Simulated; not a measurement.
# Y2P2O8, LDA: a self-consistent calculation at fixed positions

Program: an electronic-structure code (development build), plane waves with its own PAW datasets. The cell matches entry 1011143 of the Crystallography Open Database, at 1.006 times its volume per atom.

## Input

Lengths are in Å, energies in eV and positions fractional. Keys for the starting density, mixing and convergence are left out.

```yaml
crystal:
  lattice:
    - [-3.43748091, 3.43748091, 3.09283112]
    - [3.43748091, -3.43748091, 3.09283112]
    - [3.43748091, 3.43748091, -3.09283112]
  atoms:
    - { symbol: "Y", position: [0.0, 0.0, 0.0] }
    - { symbol: "Y", position: [0.75, 0.25, 0.5] }
    - { symbol: P, position: [0.5, 0.5, 0.0] }
    - { symbol: P, position: [0.25, 0.75, 0.5] }
    - { symbol: O, position: [0.481, 0.304, 0.177] }
    - { symbol: O, position: [0.054, 0.377, 0.323] }
    - { symbol: O, position: [0.127, 0.304, 0.823] }
    - { symbol: O, position: [0.054, 0.731, 0.677] }
    - { symbol: O, position: [0.269, 0.946, 0.323] }
    - { symbol: O, position: [0.696, 0.519, 0.823] }
    - { symbol: O, position: [0.623, 0.946, 0.677] }
    - { symbol: O, position: [0.696, 0.873, 0.177] }
kpoints:
  mp_grid: { grid: [4, 4, 4], shift: [0.0, 0.0, 0.0] }
magnetization:
  spin_polarized: true
scf:
  occupations: { method: methfessel_paxton, width: 0.1383 }
hamiltonian:
  pseudopotentials: { kind: paw }
  xc: lda
total_charge: -1
basis:
  ecutwfc: 420
```

## Result

- Free energy: -13387.2580 eV per cell, -1115.6048 eV per atom (its zero depends on the PAW datasets)
- Energy extrapolated to zero smearing: -13387.2565 eV per cell
- Valence electrons: 81
- k-points at the start of the run: 13
- Spin: collinear, with every site's spin moment under 0.01 μB

Electrons near each atom are the smooth valence density's integral over a sphere (radii in Å: Y 1.40, P 1.39, O 0.95). The spheres may overlap, only waves up to 11 Å⁻¹ are summed, and the values aren't ionic charges.

| Atom | Electrons |
|---|---|
| Y 1 | 9.33 |
| Y 2 | 9.33 |
| P 3 | 6.82 |
| P 4 | 6.82 |
| O 5 | 5.78 |
| O 6 | 5.78 |
| O 7 | 5.78 |
| O 8 | 5.78 |
| O 9 | 5.78 |
| O 10 | 5.78 |
| O 11 | 5.78 |
| O 12 | 5.78 |

Long-wave Fourier components of the smooth valence density, as its integral over the cell times exp(-iG·r), in electrons:

| h k l | d, Å | Re | Im |
|---|---|---|---|
| 0 1 0 | 4.598 | 5.20 | -5.20 |
| 0 1 -1 | 4.598 | 5.20 | 5.20 |
| 1 0 0 | 4.598 | 5.20 | 5.20 |
| 1 0 -1 | 4.598 | 5.20 | -5.20 |
| 1 -1 1 | 3.438 | 23.7 | 0.00 |
| 1 -1 -1 | 3.438 | 23.7 | 0.00 |
| 0 1 1 | 2.753 | -4.32 | -4.32 |
| 0 1 -2 | 2.753 | -4.32 | 4.32 |
| 1 0 1 | 2.753 | -4.32 | 4.32 |
| 1 0 -2 | 2.753 | -4.32 | -4.32 |
| 1 -2 0 | 2.753 | -4.32 | 4.32 |
| 1 -2 1 | 2.753 | -4.32 | -4.32 |
| 2 -1 0 | 2.753 | -4.32 | 4.32 |
| 2 -1 -1 | 2.753 | -4.32 | -4.32 |

This state isn't known to be the ground state.
